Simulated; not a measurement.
# Rh2Te4, r2SCAN: a self-consistent calculation at fixed positions

Program: an electronic-structure code (development build), plane waves with its own PAW datasets. The cell is a known structure type with other elements put in, at an estimated volume. It was generated, and needn't be a real material.

## Input

Lengths are in Å, energies in eV and positions fractional. Keys for the starting density, mixing and convergence are left out.

```yaml
crystal:
  lattice:
    - [5.354424, 0.0, 0.0]
    - [0.0, 6.480456, 0.0]
    - [0.0, 0.0, 4.059506]
  atoms:
    - { symbol: Rh, position: [0.0, 0.0, 0.0] }
    - { symbol: Rh, position: [0.5, 0.5, 0.5] }
    - { symbol: Te, position: [0.2181, 0.3676, 0.0] }
    - { symbol: Te, position: [0.7819, 0.6324, 0.0] }
    - { symbol: Te, position: [0.7181, 0.1324, 0.5] }
    - { symbol: Te, position: [0.2819, 0.8676, 0.5] }
kpoints:
  mp_grid: { grid: [4, 3, 5], shift: [0.5, 0.0, 0.5] }
magnetization:
  spin_polarized: false
scf:
  occupations: { method: fermi_dirac }
  lower_state_search: "off"
hamiltonian:
  pseudopotentials: { kind: paw }
  xc: r2scan
basis:
  ecutwfc: 500
```

## Result

- Free energy: -40812.3889 eV per cell, -6802.0648 eV per atom (its zero depends on the PAW datasets)
- Energy extrapolated to zero smearing: -40812.3238 eV per cell
- Valence electrons: 98
- k-points at the start of the run: 12
- Spin: not polarised

Electrons near each atom are the smooth valence density's integral over a sphere (radii in Å: Rh 1.40, Te 1.40). The spheres may overlap, only waves up to 11 Å⁻¹ are summed, and the values aren't ionic charges.

| Atom | Electrons |
|---|---|
| Rh 1 | 16.43 |
| Rh 2 | 16.43 |
| Te 3 | 14.15 |
| Te 4 | 14.15 |
| Te 5 | 14.15 |
| Te 6 | 14.15 |

Long-wave Fourier components of the smooth valence density, as the integral over the cell of the density times exp(-iG·r), in electrons:

| h k l | d, Å | Re | Im |
|---|---|---|---|
| 1 1 0 | 4.128 | 20.1 | 0.00 |
| 1 -1 0 | 4.128 | 20.1 | 0.00 |
| 0 1 1 | 3.440 | -4.22 | 0.00 |
| 0 1 -1 | 3.440 | -4.22 | 0.00 |
| 0 2 0 | 3.240 | 19.2 | 0.00 |
| 1 0 1 | 3.235 | 30.7 | 0.00 |
| 1 0 -1 | 3.235 | 30.7 | 0.00 |
| 1 1 1 | 2.894 | -26.2 | 0.00 |
| 1 1 -1 | 2.894 | -26.2 | 0.00 |
| 1 -1 1 | 2.894 | 26.2 | 0.00 |
| 1 -1 -1 | 2.894 | 26.2 | 0.00 |
| 1 2 0 | 2.772 | 34.0 | 0.00 |
| 1 -2 0 | 2.772 | -34.0 | 0.00 |
| 2 0 0 | 2.677 | -11.8 | 0.00 |

This state isn't known to be the ground state.
